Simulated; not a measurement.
# Ga4Na, PBE: a self-consistent calculation at fixed positions

Program: an electronic-structure code (development build), plane waves with its own PAW datasets. The cell matches entry 2106081 of the Crystallography Open Database, at 1.000 times its volume per atom.

## Input

Lengths are in Å, energies in eV and positions fractional. Keys for the starting density, mixing and convergence are left out.

```yaml
crystal:
  lattice:
    - [0.0, 4.223364, 0.0]
    - [4.223364, 0.0, 0.0]
    - [2.111682, 2.111682, -5.595482]
  atoms:
    - { symbol: Ga, position: [0.381, 0.381, 0.238] }
    - { symbol: Ga, position: [0.619, 0.619, 0.762] }
    - { symbol: Na, position: [0.0, 0.0, 0.0] }
    - { symbol: Ga, position: [0.75, 0.25, 0.5] }
    - { symbol: Ga, position: [0.25, 0.75, 0.5] }
kpoints:
  mp_grid: { grid: [5, 5, 3], shift: [0.5, 0.5, 0.0] }
magnetization:
  spin_polarized: false
scf:
  occupations: { method: gaussian, width: 0.1887 }
  lower_state_search: "off"
hamiltonian:
  pseudopotentials: { kind: paw }
  xc: pbe
basis:
  ecutwfc: 420
```

## Result

- Free energy: -16619.1170 eV per cell, -3323.8234 eV per atom (its zero depends on the PAW datasets)
- Energy extrapolated to zero smearing: -16619.1092 eV per cell
- Valence electrons: 61
- k-points at the start of the run: 24
- Spin: not polarised

Electrons near each atom are the smooth valence density's integral over a sphere (radii in Å: Ga 1.40, Na 1.40). The spheres may overlap, only waves up to 11 Å⁻¹ are summed, and the values aren't ionic charges.

| Atom | Electrons |
|---|---|
| Ga 1 | 12.19 |
| Ga 2 | 12.19 |
| Na 3 | 8.17 |
| Ga 4 | 12.14 |
| Ga 5 | 12.14 |

Long-wave Fourier components of the smooth valence density, as its integral over the cell times exp(-iG·r), in electrons:

| h k l | d, Å | Re | Im |
|---|---|---|---|
| 0 0 1 | 5.596 | -13.2 | 0.00 |
| 0 1 0 | 3.951 | -7.90 | 0.00 |
| 0 1 1 | 3.951 | -7.89 | 0.00 |
| 1 0 0 | 3.951 | -7.90 | 0.00 |
| 1 0 1 | 3.951 | -7.89 | 0.00 |
| 1 1 1 | 2.986 | 6.57 | 0.00 |
| 1 -1 0 | 2.986 | 6.57 | 0.00 |
| 0 0 2 | 2.798 | 6.62 | 0.00 |
| 0 1 2 | 2.796 | 17.3 | 0.00 |
| 0 1 -1 | 2.796 | 17.3 | 0.00 |
| 1 0 2 | 2.796 | 17.3 | 0.00 |
| 1 0 -1 | 2.796 | 17.3 | 0.00 |
| 1 1 0 | 2.635 | 24.3 | 0.00 |
| 1 1 2 | 2.635 | 24.3 | 0.00 |

This state isn't known to be the ground state.
